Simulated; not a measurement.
# Zn2Au3PdSi4, RPBE: a self-consistent calculation at fixed positions

Program: an electronic-structure code (development build), plane waves with its own PAW datasets. The cell is a crystal's, with a point defect. It was generated, and needn't be a real material.

## Input

Lengths are in Å, energies in eV and positions fractional. Keys for the starting density, mixing and convergence are left out.

```yaml
crystal:
  lattice:
    - [-2.007431, 5.935964, 4.979659]
    - [3.944364, -0.004846, -0.023088]
    - [1.997738, 1.963224, -4.964558]
  atoms:
    - { symbol: Zn, position: [0.990317, 0.981602, 0.998408] }
    - { symbol: Zn, position: [0.517925, 0.988798, 0.517783] }
    - { symbol: Au, position: [0.363113, 0.240802, 0.865766] }
    - { symbol: Pd, position: [0.892053, 0.2356, 0.353599] }
    - { symbol: Au, position: [0.133698, 0.763341, 0.632607] }
    - { symbol: Au, position: [0.635382, 0.742844, 0.118728] }
    - { symbol: Si, position: [0.1807, 0.387914, 0.457029] }
    - { symbol: Si, position: [0.688126, 0.400935, 0.919756] }
    - { symbol: Si, position: [0.318498, 0.666824, 0.064651] }
    - { symbol: Si, position: [0.847776, 0.622263, 0.564541] }
kpoints:
  mp_grid: { grid: [3, 5, 4], shift: [0.0, 0.0, 0.0] }
magnetization:
  spin_polarized: false
scf:
  occupations: { method: fermi_dirac }
  lower_state_search: "off"
hamiltonian:
  pseudopotentials: { kind: paw }
  xc: rpbe
basis:
  ecutwfc: 420
```

## Result

- Free energy: -55668.5512 eV per cell, -5566.8551 eV per atom (its zero depends on the PAW datasets)
- Energy extrapolated to zero smearing: -55668.4881 eV per cell
- Valence electrons: 115
- k-points at the start of the run: 31
- Spin: not polarised

Electrons near each atom are the smooth valence density's integral over a sphere (radii in Å: Zn 1.40, Au 1.40, Pd 1.40, Si 1.40). The spheres may overlap, only waves up to 11 Å⁻¹ are summed, and the values aren't ionic charges.

| Atom | Electrons |
|---|---|
| Zn 1 | 11.00 |
| Zn 2 | 10.96 |
| Au 3 | 18.58 |
| Pd 4 | 17.96 |
| Au 5 | 18.73 |
| Au 6 | 18.37 |
| Si 7 | 4.62 |
| Si 8 | 3.94 |
| Si 9 | 4.19 |
| Si 10 | 4.19 |

Long-wave Fourier components of the smooth valence density, as its integral over the cell times exp(-iG·r), in electrons:

| h k l | d, Å | Re | Im |
|---|---|---|---|
| 1 0 0 | 7.348 | 2.45 | -0.91 |
| 0 0 1 | 5.059 | 2.05 | 2.39 |
| 1 0 -1 | 4.957 | -41.6 | 5.62 |
| 1 -1 -1 | 3.679 | 10.2 | -0.89 |
| 2 0 0 | 3.674 | 11.9 | -1.05 |
| 1 0 1 | 3.664 | 17.0 | -0.79 |
| 0 1 0 | 3.650 | 16.2 | 2.51 |
| 2 0 -1 | 3.549 | -5.05 | 5.83 |
| 0 1 1 | 3.476 | -2.03 | 2.33 |
| 1 -1 0 | 3.470 | 3.03 | 1.22 |
| 2 -1 -1 | 3.131 | -6.76 | 1.16 |
| 1 1 0 | 3.099 | -0.57 | -0.79 |
| 2 -1 0 | 2.794 | -24.0 | 2.28 |
| 1 1 1 | 2.788 | -24.0 | -2.00 |

This state isn't known to be the ground state.
